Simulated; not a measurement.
# SbIrGd, PBE: a self-consistent calculation at fixed positions

Program: an electronic-structure code (development build), plane waves with its own PAW datasets. The cell is a known structure type with other elements put in, then strained and with its atoms displaced. It was generated, and needn't be a real material.

## Input

Lengths are in Å, energies in eV and positions fractional. Keys for the starting density, mixing and convergence are left out.

```yaml
crystal:
  lattice:
    - [0.000923, 3.249897, 3.251555]
    - [3.249164, 0.001087, 3.251391]
    - [3.249136, 3.249705, 0.001115]
  atoms:
    - { symbol: Sb, position: [0.932058, 0.951489, 0.097236] }
    - { symbol: Ir, position: [0.214819, 0.284109, 0.277058] }
    - { symbol: Gd, position: [0.467245, 0.567014, 0.476815] }
kpoints:
  mp_grid: { grid: [5, 5, 5], shift: [0.0, 0.0, 0.0] }
magnetization:
  spin_polarized: false
scf:
  occupations: { method: fermi_dirac }
  lower_state_search: "off"
hamiltonian:
  pseudopotentials: { kind: paw }
  xc: pbe
basis:
  ecutwfc: 420
```

## Result

- Free energy: -27746.1392 eV per cell, -9248.7131 eV per atom (its zero depends on the PAW datasets)
- Energy extrapolated to zero smearing: -27745.7588 eV per cell
- Valence electrons: 50
- k-points at the start of the run: 63
- Spin: not polarised

Electrons near each atom are the smooth valence density's integral over a sphere (radii in Å: Sb 1.40, Ir 1.40, Gd 1.40). The spheres may overlap, only waves up to 11 Å⁻¹ are summed, and the values aren't ionic charges.

| Atom | Electrons |
|---|---|
| Sb 1 | 13.32 |
| Ir 2 | 16.18 |
| Gd 3 | 16.14 |

Long-wave Fourier components of the smooth valence density, as its integral over the cell times exp(-iG·r), in electrons:

| h k l | d, Å | Re | Im |
|---|---|---|---|
| 1 1 1 | 3.753 | -0.08 | 14.0 |
| 1 0 0 | 3.752 | -0.05 | -9.96 |
| 0 1 0 | 3.752 | -3.97 | -3.52 |
| 0 0 1 | 3.752 | -5.81 | -19.7 |
| 1 1 0 | 3.251 | 7.21 | 3.84 |
| 1 0 1 | 3.249 | 9.09 | 1.59 |
| 0 1 1 | 3.249 | 9.87 | -1.86 |
| 2 1 1 | 2.299 | 20.8 | 5.03 |
| 1 2 1 | 2.298 | 19.8 | -3.60 |
| 0 1 -1 | 2.298 | 18.0 | 0.78 |
| 1 1 2 | 2.298 | 20.8 | -4.96 |
| 1 0 -1 | 2.298 | 18.1 | 9.08 |
| 1 -1 0 | 2.297 | 19.7 | 8.53 |
| 2 2 1 | 1.961 | -3.21 | 0.74 |

This state isn't known to be the ground state.
